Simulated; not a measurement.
# Cd2Ho4S8, PBE: a self-consistent calculation at fixed positions

Program: an electronic-structure code (development build), plane waves with its own PAW datasets. The cell is a known structure type with other elements put in, then strained and with its atoms displaced. It was generated, and needn't be a real material.

## Input

Lengths are in Å, energies in eV and positions fractional. Keys for the starting density, mixing and convergence are left out.

```yaml
crystal:
  lattice:
    - [-0.158646, 5.537684, 5.812276]
    - [5.368194, -0.065745, 5.719375]
    - [5.518358, 5.594948, -0.215909]
  atoms:
    - { symbol: Cd, position: [0.151976, 0.101682, 0.104119] }
    - { symbol: Cd, position: [0.880983, 0.863742, 0.866277] }
    - { symbol: Ho, position: [0.492175, 0.523101, 0.501856] }
    - { symbol: Ho, position: [0.973404, 0.486318, 0.524203] }
    - { symbol: Ho, position: [0.513395, 0.496535, 0.9904] }
    - { symbol: Ho, position: [0.455109, 0.986512, 0.52163] }
    - { symbol: S, position: [0.285206, 0.268231, 0.23925] }
    - { symbol: S, position: [0.280488, 0.726873, 0.760785] }
    - { symbol: S, position: [0.295559, 0.226298, 0.709593] }
    - { symbol: S, position: [0.775207, 0.282326, 0.706789] }
    - { symbol: S, position: [0.694573, 0.311506, 0.260818] }
    - { symbol: S, position: [0.726889, 0.758823, 0.733035] }
    - { symbol: S, position: [0.258937, 0.726262, 0.245539] }
    - { symbol: S, position: [0.754949, 0.709611, 0.279915] }
kpoints:
  mp_grid: { grid: [3, 3, 3], shift: [0.5, 0.0, 0.0] }
magnetization:
  spin_polarized: false
scf:
  occupations: { method: fermi_dirac }
  lower_state_search: "off"
hamiltonian:
  pseudopotentials: { kind: paw }
  xc: pbe
basis:
  ecutwfc: 420
```

## Result

- Free energy: -69011.4640 eV per cell, -4929.3903 eV per atom (its zero depends on the PAW datasets)
- Energy extrapolated to zero smearing: -69010.1379 eV per cell
- Valence electrons: 172
- k-points at the start of the run: 14
- Spin: not polarised

Electrons near each atom are the smooth valence density's integral over a sphere (radii in Å: Cd 1.40, Ho 1.40, S 1.32). The spheres may overlap, only waves up to 11 Å⁻¹ are summed, and the values aren't ionic charges.

| Atom | Electrons |
|---|---|
| Cd 1 | 18.58 |
| Cd 2 | 18.57 |
| Ho 3 | 19.04 |
| Ho 4 | 19.06 |
| Ho 5 | 19.00 |
| Ho 6 | 19.08 |
| S 7 | 5.33 |
| S 8 | 5.47 |
| S 9 | 5.41 |
| S 10 | 5.46 |
| S 11 | 5.31 |
| S 12 | 5.38 |
| S 13 | 5.34 |
| S 14 | 5.33 |

Long-wave Fourier components of the smooth valence density, as its integral over the cell times exp(-iG·r), in electrons:

| h k l | d, Å | Re | Im |
|---|---|---|---|
| 0 0 1 | 6.692 | -14.4 | 8.83 |
| 1 0 0 | 6.607 | -18.5 | -3.87 |
| 0 1 0 | 6.465 | -16.0 | 5.41 |
| 1 1 1 | 6.368 | 15.5 | 5.52 |
| 1 1 0 | 5.866 | 0.76 | -14.9 |
| 1 0 1 | 5.598 | -1.42 | 1.38 |
| 0 1 1 | 5.517 | 2.45 | 1.15 |
| 1 0 -1 | 4.132 | 30.9 | -4.09 |
| 0 1 -1 | 4.094 | 31.8 | -2.45 |
| 2 1 1 | 4.007 | -30.5 | -2.41 |
| 1 -1 0 | 3.934 | 30.8 | -12.6 |
| 1 1 2 | 3.925 | -30.8 | -6.24 |
| 1 2 1 | 3.914 | -31.1 | -10.1 |
| 1 1 -1 | 3.578 | 45.5 | 11.9 |

This state isn't known to be the ground state.
